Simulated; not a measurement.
# LiCl, PBE: a self-consistent calculation at fixed positions

Program: an electronic-structure code (development build), plane waves with its own PAW datasets. The cell is a known structure type with other elements put in, at an estimated volume, with no exact symmetry. It was generated, and needn't be a real material.

## Input

Lengths are in Å, energies in eV and positions fractional. Keys for the starting density, mixing and convergence are left out.

```yaml
crystal:
  lattice:
    - [-0.02990605, 2.70297676, 2.71283634]
    - [2.63886764, 0.04429545, 2.63863484]
    - [2.68142698, 2.67133459, 0.00173612]
  atoms:
    - { symbol: Li, position: [0.961703, 0.014803, 0.992819] }
    - { symbol: Cl, position: [0.490275, 0.463425, 0.553585] }
kpoints:
  mp_grid: { grid: [6, 6, 6], shift: [0.0, 0.0, 0.0] }
magnetization:
  spin_polarized: false
scf:
  occupations: { method: fermi_dirac }
  lower_state_search: "off"
hamiltonian:
  pseudopotentials: { kind: paw }
  xc: pbe
basis:
  ecutwfc: 420
```

## Result

- Free energy: -1287.7845 eV per cell, -643.8923 eV per atom (its zero depends on the PAW datasets)
- Energy extrapolated to zero smearing: -1287.7845 eV per cell
- Valence electrons: 10
- k-points at the start of the run: 112
- Spin: not polarised

Electrons near each atom are the smooth valence density's integral over a sphere (radii in Å: Li 1.40, Cl 1.28). The spheres may overlap, only waves up to 11 Å⁻¹ are summed, and the values aren't ionic charges.

| Atom | Electrons |
|---|---|
| Li 1 | 2.52 |
| Cl 2 | 6.24 |

Long-wave Fourier components of the smooth valence density, as its integral over the cell times exp(-iG·r), in electrons:

| h k l | d, Å | Re | Im |
|---|---|---|---|
| 1 0 0 | 3.137 | -1.99 | 0.22 |
| 1 1 1 | 3.091 | -1.90 | 0.54 |
| 0 0 1 | 3.088 | -1.65 | 1.33 |
| 0 1 0 | 3.023 | -1.68 | -1.01 |
| 0 1 1 | 2.674 | 4.62 | -0.39 |
| 1 1 0 | 2.673 | 4.50 | 1.09 |
| 1 0 1 | 2.664 | 4.43 | -0.30 |
| 1 0 -1 | 1.917 | 2.51 | 0.73 |
| 2 1 1 | 1.915 | 2.47 | 0.63 |
| 1 1 2 | 1.893 | 2.43 | -0.07 |
| 1 -1 0 | 1.882 | 2.42 | 0.29 |
| 1 2 1 | 1.865 | 2.45 | 0.33 |
| 0 1 -1 | 1.861 | 2.28 | 0.35 |
| 2 1 0 | 1.636 | 0.76 | 0.34 |

This state isn't known to be the ground state.
